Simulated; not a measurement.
# Be2C, a composed functional: a self-consistent calculation at fixed positions

Program: an electronic-structure code (development build), plane waves with its own PAW datasets. The cell matches entry 9009053 of the Crystallography Open Database, at 1.014 times its volume per atom.

## Input

Lengths are in Å, energies in eV and positions fractional. Keys for the starting density, mixing and convergence are left out.

```yaml
crystal:
  lattice:
    - [0.0, 2.175287, 2.175287]
    - [2.175287, 0.0, 2.175287]
    - [2.175287, 2.175287, 0.0]
  atoms:
    - { symbol: Be, position: [0.25, 0.25, 0.25] }
    - { symbol: Be, position: [0.75, 0.75, 0.75] }
    - { symbol: C, position: [0.0, 0.0, 0.0] }
kpoints:
  mp_grid: { grid: [7, 7, 7], shift: [0.0, 0.0, 0.0] }
magnetization:
  spin_polarized: false
scf:
  occupations: { method: fermi_dirac }
  lower_state_search: "off"
hamiltonian:
  pseudopotentials: { kind: paw }
  xc: { exchange: rpbe, correlation: none }
basis:
  ecutwfc: 420
```

## Result

- Free energy: -427.1388 eV per cell, -142.3796 eV per atom (its zero depends on the PAW datasets)
- Energy extrapolated to zero smearing: -427.1388 eV per cell
- Valence electrons: 8
- k-points at the start of the run: 20
- Spin: not polarised

Electrons near each atom are the smooth valence density's integral over a sphere (radii in Å: Be 1.31, C 1.06). The spheres may overlap, only waves up to 11 Å⁻¹ are summed, and the values aren't ionic charges.

| Atom | Electrons |
|---|---|
| Be 1 | 3.08 |
| Be 2 | 3.08 |
| C 3 | 4.20 |

Long-wave Fourier components of the smooth valence density, as its integral over the cell times exp(-iG·r), in electrons:

| h k l | d, Å | Re | Im |
|---|---|---|---|
| 0 0 1 | 2.512 | 2.06 | 0.00 |
| 0 1 0 | 2.512 | 2.06 | 0.00 |
| 1 0 0 | 2.512 | 2.06 | 0.00 |
| 1 1 1 | 2.512 | 2.06 | 0.00 |
| 0 1 1 | 2.175 | 1.18 | 0.00 |
| 1 0 1 | 2.175 | 1.18 | 0.00 |
| 1 1 0 | 2.175 | 1.18 | 0.00 |
| 0 1 -1 | 1.538 | 0.38 | 0.00 |
| 1 0 -1 | 1.538 | 0.38 | 0.00 |
| 1 1 2 | 1.538 | 0.38 | 0.00 |
| 1 2 1 | 1.538 | 0.38 | 0.00 |
| 1 -1 0 | 1.538 | 0.38 | 0.00 |
| 2 1 1 | 1.538 | 0.38 | 0.00 |
| 0 1 2 | 1.312 | 0.15 | 0.00 |

This state isn't known to be the ground state.
